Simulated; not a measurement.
# As12Co4, r2SCAN: a self-consistent calculation at fixed positions

Program: an electronic-structure code (development build), plane waves with its own PAW datasets. The cell is a known structure type with other elements put in, then strained and with its atoms displaced. It was generated, and needn't be a real material.

## Input

Lengths are in Å, energies in eV and positions fractional. Keys for the starting density, mixing and convergence are left out.

```yaml
crystal:
  lattice:
    - [-4.232445, 4.243015, 4.094591]
    - [4.322735, -4.392552, 4.334417]
    - [4.140841, 4.300947, -4.244127]
  atoms:
    - { symbol: As, position: [0.540934, 0.167995, 0.363375] }
    - { symbol: As, position: [0.926953, 0.200667, 0.715349] }
    - { symbol: As, position: [0.516228, 0.82689, 0.68894] }
    - { symbol: As, position: [0.240437, 0.860376, 0.324593] }
    - { symbol: As, position: [0.279127, 0.433986, 0.116832] }
    - { symbol: As, position: [0.644037, 0.782443, 0.11374] }
    - { symbol: As, position: [0.679064, 0.535583, 0.905542] }
    - { symbol: As, position: [0.372562, 0.175519, 0.807491] }
    - { symbol: As, position: [0.153833, 0.35863, 0.524983] }
    - { symbol: As, position: [0.15971, 0.65438, 0.831274] }
    - { symbol: As, position: [0.849413, 0.659433, 0.520102] }
    - { symbol: As, position: [0.886124, 0.358663, 0.235805] }
    - { symbol: Co, position: [0.553994, 0.500389, 0.52149] }
    - { symbol: Co, position: [0.957805, 0.977113, 0.481338] }
    - { symbol: Co, position: [0.462387, 0.964254, 0.955652] }
    - { symbol: Co, position: [0.972902, 0.450532, 0.003685] }
kpoints:
  mp_grid: { grid: [3, 3, 3], shift: [0.5, 0.0, 0.5] }
magnetization:
  spin_polarized: false
scf:
  occupations: { method: fermi_dirac, width: 0.0323 }
  lower_state_search: "off"
hamiltonian:
  pseudopotentials: { kind: paw }
  xc: r2scan
basis:
  ecutwfc: 500
```

## Result

- Free energy: -78896.7006 eV per cell, -4931.0438 eV per atom (its zero depends on the PAW datasets)
- Energy extrapolated to zero smearing: -78896.6886 eV per cell
- Valence electrons: 248
- k-points at the start of the run: 14
- Spin: not polarised

Electrons near each atom are the smooth valence density's integral over a sphere (radii in Å: As 1.40, Co 1.39). The spheres may overlap, only waves up to 11 Å⁻¹ are summed, and the values aren't ionic charges.

| Atom | Electrons |
|---|---|
| As 1 | 14.09 |
| As 2 | 14.54 |
| As 3 | 14.14 |
| As 4 | 13.90 |
| As 5 | 14.04 |
| As 6 | 14.37 |
| As 7 | 14.43 |
| As 8 | 14.00 |
| As 9 | 14.14 |
| As 10 | 14.19 |
| As 11 | 14.33 |
| As 12 | 14.15 |
| Co 13 | 17.06 |
| Co 14 | 17.05 |
| Co 15 | 17.26 |
| Co 16 | 17.46 |

Long-wave Fourier components of the smooth valence density, as the integral over the cell of the density times exp(-iG·r), in electrons:

| h k l | d, Å | Re | Im |
|---|---|---|---|
| 0 1 -1 | 6.104 | -11.9 | 3.06 |
| 1 -1 0 | 6.074 | -15.9 | 6.87 |
| 0 1 0 | 6.033 | -22.4 | -0.93 |
| 0 0 1 | 5.948 | -5.98 | 11.9 |
| 1 0 -1 | 5.908 | -19.6 | -1.61 |
| 1 0 0 | 5.895 | -6.01 | 2.91 |
| 1 -1 1 | 4.269 | -45.9 | 15.4 |
| 1 -1 -1 | 4.230 | -35.9 | 4.68 |
| 1 1 -1 | 4.212 | -48.5 | -6.41 |
| 1 -2 1 | 3.552 | -21.9 | -3.29 |
| 0 2 -1 | 3.527 | -24.0 | 12.7 |
| 1 -2 0 | 3.527 | -18.2 | -6.48 |
| 0 1 -2 | 3.477 | -27.6 | -8.11 |
| 1 1 -2 | 3.453 | -10.7 | -9.80 |

This state isn't known to be the ground state. Spin polarisation was switched off, and a magnetic state may lie much lower.
